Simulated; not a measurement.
# O8Mg2Na4Si2, r2SCAN: a self-consistent calculation at fixed positions

Program: an electronic-structure code (development build), plane waves with its own PAW datasets. The cell is a slab in vacuum. It was generated, and needn't be a real material.

## Input

Lengths are in Å, energies in eV and positions fractional. Keys for the starting density, mixing and convergence are left out.

```yaml
crystal:
  lattice:
    - [6.890047, 0.0, 0.0]
    - [-0.017748, 7.630903, 0.0]
    - [0.0, 0.0, 20.34554531]
  atoms:
    - { symbol: O, position: [0.727747, 0.24155, 0.55347671] }
    - { symbol: O, position: [0.213931, 0.367024, 0.4283242] }
    - { symbol: O, position: [0.294415, 0.34646, 0.5595855] }
    - { symbol: O, position: [0.793173, 0.896135, 0.56393593] }
    - { symbol: Mg, position: [0.027077, 0.757717, 0.58221813] }
    - { symbol: Mg, position: [0.505266, 0.796392, 0.41778187] }
    - { symbol: O, position: [0.936521, 0.069804, 0.46796212] }
    - { symbol: O, position: [0.432415, 0.605807, 0.47247348] }
    - { symbol: O, position: [0.55885, 0.991653, 0.47270696] }
    - { symbol: O, position: [0.07557, 0.577549, 0.49498343] }
    - { symbol: Na, position: [0.49841, 0.746273, 0.57892563] }
    - { symbol: Na, position: [0.007236, 0.784791, 0.42011538] }
    - { symbol: Na, position: [0.751544, 0.483435, 0.48386465] }
    - { symbol: Na, position: [0.266267, 0.043098, 0.51862583] }
    - { symbol: Si, position: [0.249048, 0.480683, 0.49295661] }
    - { symbol: Si, position: [0.74923, 0.027614, 0.5147582] }
kpoints:
  mp_grid: { grid: [3, 3, 1], shift: [0.0, 0.0, 0.0] }
magnetization:
  spin_polarized: false
scf:
  occupations: { method: fermi_dirac }
  lower_state_search: "off"
hamiltonian:
  pseudopotentials: { kind: paw }
  xc: r2scan
efield:
  axis: 3
  dipole_correction: true
basis:
  ecutwfc: 500
```

## Result

- Free energy: -15635.4660 eV per cell, -977.2166 eV per atom (its zero depends on the PAW datasets)
- Energy extrapolated to zero smearing: -15635.2480 eV per cell
- Valence electrons: 112
- k-points at the start of the run: 5
- Spin: not polarised

Electrons near each atom are the smooth valence density's integral over a sphere (radii in Å: O 0.95, Mg 1.40, Na 1.40, Si 1.40). The spheres may overlap, only waves up to 11 Å⁻¹ are summed, and the values aren't ionic charges.

| Atom | Electrons |
|---|---|
| O 1 | 5.54 |
| O 2 | 5.70 |
| O 3 | 5.60 |
| O 4 | 6.01 |
| Mg 5 | 8.94 |
| Mg 6 | 9.39 |
| O 7 | 5.72 |
| O 8 | 5.86 |
| O 9 | 5.89 |
| O 10 | 6.01 |
| Na 11 | 8.25 |
| Na 12 | 8.27 |
| Na 13 | 8.28 |
| Na 14 | 8.30 |
| Si 15 | 8.27 |
| Si 16 | 7.78 |

Long-wave Fourier components of the smooth valence density, as its integral over the cell times exp(-iG·r), in electrons:

| h k l | d, Å | Re | Im |
|---|---|---|---|
| 0 0 1 | 20.346 | -104 | 0.78 |
| 0 0 2 | 10.173 | 82.4 | -1.23 |
| 0 1 0 | 7.631 | 3.39 | 21.9 |
| 0 1 1 | 7.145 | -2.29 | -17.0 |
| 0 1 -1 | 7.145 | -3.50 | -20.1 |
| 1 0 0 | 6.890 | -0.56 | -2.41 |
| 0 0 3 | 6.782 | -52.9 | 1.08 |
| 1 0 1 | 6.526 | -1.51 | 2.50 |
| 1 0 -1 | 6.526 | 2.74 | 1.45 |
| 0 1 2 | 6.104 | 0.17 | 6.66 |
| 0 1 -2 | 6.104 | 2.90 | 12.5 |
| 1 0 2 | 5.705 | 2.86 | -1.61 |
| 1 0 -2 | 5.705 | -4.35 | -0.12 |
| 1 -1 0 | 5.120 | 1.79 | 10.2 |

This state isn't known to be the ground state.
